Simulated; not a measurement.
# Gd4Si4, PBE: a self-consistent calculation at fixed positions

Program: an electronic-structure code (development build), plane waves with its own PAW datasets. The cell is a known structure type with other elements put in, at an estimated volume. It was generated, and needn't be a real material.

## Input

Lengths are in Å, energies in eV and positions fractional. Keys for the starting density, mixing and convergence are left out.

```yaml
crystal:
  lattice:
    - [6.59115138, -5.42708187, 0.0]
    - [2.19705046, -5.42708187, -3.96412918]
    - [4.39410092, 0.0, -3.96412918]
  atoms:
    - { symbol: Gd, position: [0.05495, 0.66485, 0.08515] }
    - { symbol: Gd, position: [0.55495, 0.16485, 0.58515] }
    - { symbol: Gd, position: [0.44505, 0.83515, 0.41485] }
    - { symbol: Gd, position: [0.94505, 0.33515, 0.91485] }
    - { symbol: Si, position: [0.4087, 0.7261, 0.0239] }
    - { symbol: Si, position: [0.9087, 0.2261, 0.5239] }
    - { symbol: Si, position: [0.0913, 0.7739, 0.4761] }
    - { symbol: Si, position: [0.5913, 0.2739, 0.9761] }
kpoints:
  mp_grid: { grid: [3, 4, 4], shift: [0.5, 0.5, 0.5] }
magnetization:
  spin_polarized: true
scf:
  occupations: { method: fermi_dirac }
hamiltonian:
  pseudopotentials: { kind: paw }
  xc: pbe
basis:
  ecutwfc: 420
```

## Result

- Free energy: -39878.5178 eV per cell, -4984.8147 eV per atom (its zero depends on the PAW datasets)
- Energy extrapolated to zero smearing: -39878.4030 eV per cell
- Valence electrons: 88
- k-points at the start of the run: 24
- Spin: collinear
- Total spin moment of the cell: about 29.3 μB

Electrons near each atom are the smooth valence density's integral over a sphere (radii in Å: Gd 1.40, Si 1.40). The spheres may overlap, only waves up to 11 Å⁻¹ are summed, and the values aren't ionic charges. The spin moments are the program's own, from other spheres that don't overlap.

| Atom | Electrons | Spin moment, μB |
|---|---|---|
| Gd 1 | 15.72 | 7.07 |
| Gd 2 | 15.72 | 7.07 |
| Gd 3 | 15.72 | 7.07 |
| Gd 4 | 15.72 | 7.07 |
| Si 5 | 3.39 | -0.04 |
| Si 6 | 3.39 | -0.04 |
| Si 7 | 3.39 | -0.04 |
| Si 8 | 3.39 | -0.04 |

Long-wave Fourier components of the smooth valence density, as the integral over the cell of the density times exp(-iG·r), in electrons:

| h k l | d, Å | Re | Im |
|---|---|---|---|
| 1 1 0 | 5.427 | -3.78 | 0.00 |
| 1 0 1 | 4.073 | 25.5 | 0.00 |
| 2 1 1 | 4.073 | 25.5 | 0.00 |
| 1 0 -1 | 3.201 | 39.0 | 0.00 |
| 1 2 1 | 3.201 | -39.0 | 0.00 |
| 2 0 0 | 2.841 | 31.9 | 0.00 |
| 1 1 2 | 2.841 | 31.9 | 0.00 |
| 1 -1 0 | 2.841 | -31.9 | 0.00 |
| 2 2 2 | 2.841 | -31.9 | 0.00 |
| 3 2 1 | 2.793 | -35.0 | 0.00 |
| 0 1 -1 | 2.793 | -35.0 | 0.00 |
| 2 2 0 | 2.713 | -35.8 | 0.00 |
| 0 0 2 | 2.283 | 16.0 | 0.00 |
| 0 2 0 | 2.283 | -16.0 | 0.00 |

This state isn't known to be the ground state.
